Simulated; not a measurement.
# Cs2TeBr6, PBE with spin-orbit coupling: a self-consistent calculation at fixed positions

Program: an electronic-structure code (development build), plane waves with its own PAW datasets. The cell is strained, with displaced atoms. It was generated, and needn't be a real material.

## Input

Lengths are in Å, energies in eV and positions fractional. Keys for the starting density, mixing and convergence are left out.

```yaml
crystal:
  lattice:
    - [-0.022891, 5.387121, 5.396959]
    - [5.370872, -0.0258, 5.399868]
    - [5.31597, 5.335128, 0.029102]
  atoms:
    - { symbol: Cs, position: [0.250236, 0.25387, 0.274645] }
    - { symbol: Cs, position: [0.713591, 0.741009, 0.780873] }
    - { symbol: Te, position: [0.996163, 0.979618, 0.033869] }
    - { symbol: Br, position: [0.785004, 0.21661, 0.24306] }
    - { symbol: Br, position: [0.234529, 0.767166, 0.252739] }
    - { symbol: Br, position: [0.221865, 0.764235, 0.769761] }
    - { symbol: Br, position: [0.780014, 0.239473, 0.748488] }
    - { symbol: Br, position: [0.246824, 0.218724, 0.789964] }
    - { symbol: Br, position: [0.781898, 0.720023, 0.260317] }
kpoints:
  mp_grid: { grid: [3, 3, 3], shift: [0.0, 0.0, 0.5] }
magnetization:
  noncollinear: true
  spin_orbit: true
scf:
  occupations: { method: fermi_dirac }
hamiltonian:
  pseudopotentials: { kind: paw_fr }
  xc: pbe
basis:
  ecutwfc: 420
```

## Result

- Free energy: -35042.2499 eV per cell, -3893.5833 eV per atom (its zero depends on the PAW datasets)
- Energy extrapolated to zero smearing: -35042.2499 eV per cell
- Valence electrons: 76
- k-points at the start of the run: 14
- Spin: spinor wavefunctions, with every site's spin moment under 0.01 μB

Electrons near each atom are the smooth valence density's integral over a sphere (radii in Å: Cs 1.40, Te 1.40, Br 1.40). The spheres may overlap, only waves up to 11 Å⁻¹ are summed, and the values aren't ionic charges.

| Atom | Electrons |
|---|---|
| Cs 1 | 6.69 |
| Cs 2 | 6.69 |
| Te 3 | 14.20 |
| Br 4 | 6.22 |
| Br 5 | 6.17 |
| Br 6 | 6.14 |
| Br 7 | 6.10 |
| Br 8 | 6.11 |
| Br 9 | 6.13 |

Long-wave Fourier components of the smooth valence density, as the integral over the cell of the density times exp(-iG·r), in electrons:

| h k l | d, Å | Re | Im |
|---|---|---|---|
| 0 1 0 | 6.234 | 15.7 | 1.77 |
| 1 0 0 | 6.229 | 17.2 | -0.12 |
| 1 1 1 | 6.194 | 16.5 | -0.83 |
| 0 0 1 | 6.149 | 15.4 | -2.90 |
| 1 1 0 | 5.384 | 11.6 | -0.99 |
| 1 0 1 | 5.374 | 11.0 | -4.46 |
| 0 1 1 | 5.354 | 11.8 | 0.73 |
| 1 -1 0 | 3.821 | 11.8 | -1.71 |
| 2 1 1 | 3.813 | 11.5 | 2.12 |
| 1 2 1 | 3.808 | 11.5 | -1.83 |
| 0 1 -1 | 3.794 | 11.2 | 3.49 |
| 1 0 -1 | 3.785 | 11.2 | 4.00 |
| 1 1 2 | 3.766 | 10.6 | -5.58 |
| 2 0 1 | 3.255 | 12.2 | -1.82 |

This state isn't known to be the ground state.
